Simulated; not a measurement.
# Cu2Se6C2H4, a composed functional: a self-consistent calculation at fixed positions

Program: an electronic-structure code (development build), plane waves with its own PAW datasets. The cell is a known structure type with other elements put in, at an estimated volume. It was generated, and needn't be a real material.

## Input

Lengths are in Å, energies in eV and positions fractional. Keys for the starting density, mixing and convergence are left out.

```yaml
crystal:
  lattice:
    - [4.13055, 0.0, 0.0]
    - [0.0, 7.530576, 0.0]
    - [-1.879759, 0.0, 8.993958]
  atoms:
    - { symbol: Cu, position: [0.5, 0.5, 0.5] }
    - { symbol: Cu, position: [0.5, 0.0, 0.5] }
    - { symbol: Se, position: [0.106, 0.75, 0.4409] }
    - { symbol: Se, position: [0.894, 0.25, 0.5591] }
    - { symbol: Se, position: [0.4246, 0.4397, 0.2293] }
    - { symbol: Se, position: [0.5754, 0.9397, 0.7707] }
    - { symbol: Se, position: [0.5754, 0.5603, 0.7707] }
    - { symbol: Se, position: [0.4246, 0.0603, 0.2293] }
    - { symbol: C, position: [0.4161, 0.25, 0.1517] }
    - { symbol: C, position: [0.5839, 0.75, 0.8483] }
    - { symbol: H, position: [0.399762, 0.25, 0.002705] }
    - { symbol: H, position: [0.600238, 0.75, 0.997295] }
    - { symbol: H, position: [0.048, 0.75, 0.317] }
    - { symbol: H, position: [0.952, 0.25, 0.683] }
kpoints:
  mp_grid: { grid: [5, 3, 2], shift: [0.0, 0.5, 0.0] }
magnetization:
  spin_polarized: false
scf:
  occupations: { method: cold, width: 0.0734 }
  lower_state_search: "off"
hamiltonian:
  pseudopotentials: { kind: paw }
  xc: { exchange: r2scan, correlation: pbe }
basis:
  ecutwfc: 500
```

## Result

- Free energy: -46681.4777 eV per cell, -3334.3913 eV per atom (its zero depends on the PAW datasets)
- Energy extrapolated to zero smearing: -46681.4784 eV per cell
- Valence electrons: 146
- k-points at the start of the run: 12
- Spin: not polarised

Electrons near each atom are the smooth valence density's integral over a sphere (radii in Å: Cu 1.40, Se 1.40, C 1.06, H 0.66). The spheres may overlap, only waves up to 11 Å⁻¹ are summed, and the values aren't ionic charges.

| Atom | Electrons |
|---|---|
| Cu 1 | 18.41 |
| Cu 2 | 18.41 |
| Se 3 | 15.56 |
| Se 4 | 15.56 |
| Se 5 | 15.73 |
| Se 6 | 15.73 |
| Se 7 | 15.73 |
| Se 8 | 15.73 |
| C 9 | 4.71 |
| C 10 | 4.71 |
| H 11 | 0.61 |
| H 12 | 0.61 |
| H 13 | 1.24 |
| H 14 | 1.24 |

Long-wave Fourier components of the smooth valence density, as its integral over the cell times exp(-iG·r), in electrons:

| h k l | d, Å | Re | Im |
|---|---|---|---|
| 0 0 1 | 8.994 | -51.7 | 0.00 |
| 0 1 1 | 5.774 | -14.5 | 0.00 |
| 0 1 -1 | 5.774 | 14.5 | 0.00 |
| 0 0 2 | 4.497 | 0.29 | 0.00 |
| 1 0 0 | 4.043 | -62.3 | 0.00 |
| 1 0 -1 | 4.007 | 34.6 | 0.00 |
| 0 1 2 | 3.861 | -28.1 | 0.00 |
| 0 1 -2 | 3.861 | 28.1 | 0.00 |
| 0 2 0 | 3.765 | 34.6 | 0.00 |
| 1 1 0 | 3.562 | 3.73 | 0.00 |
| 1 -1 0 | 3.562 | -3.73 | 0.00 |
| 1 1 -1 | 3.537 | -44.7 | 0.00 |
| 1 -1 -1 | 3.537 | 44.7 | 0.00 |
| 0 2 1 | 3.473 | -7.90 | 0.00 |

This state isn't known to be the ground state.
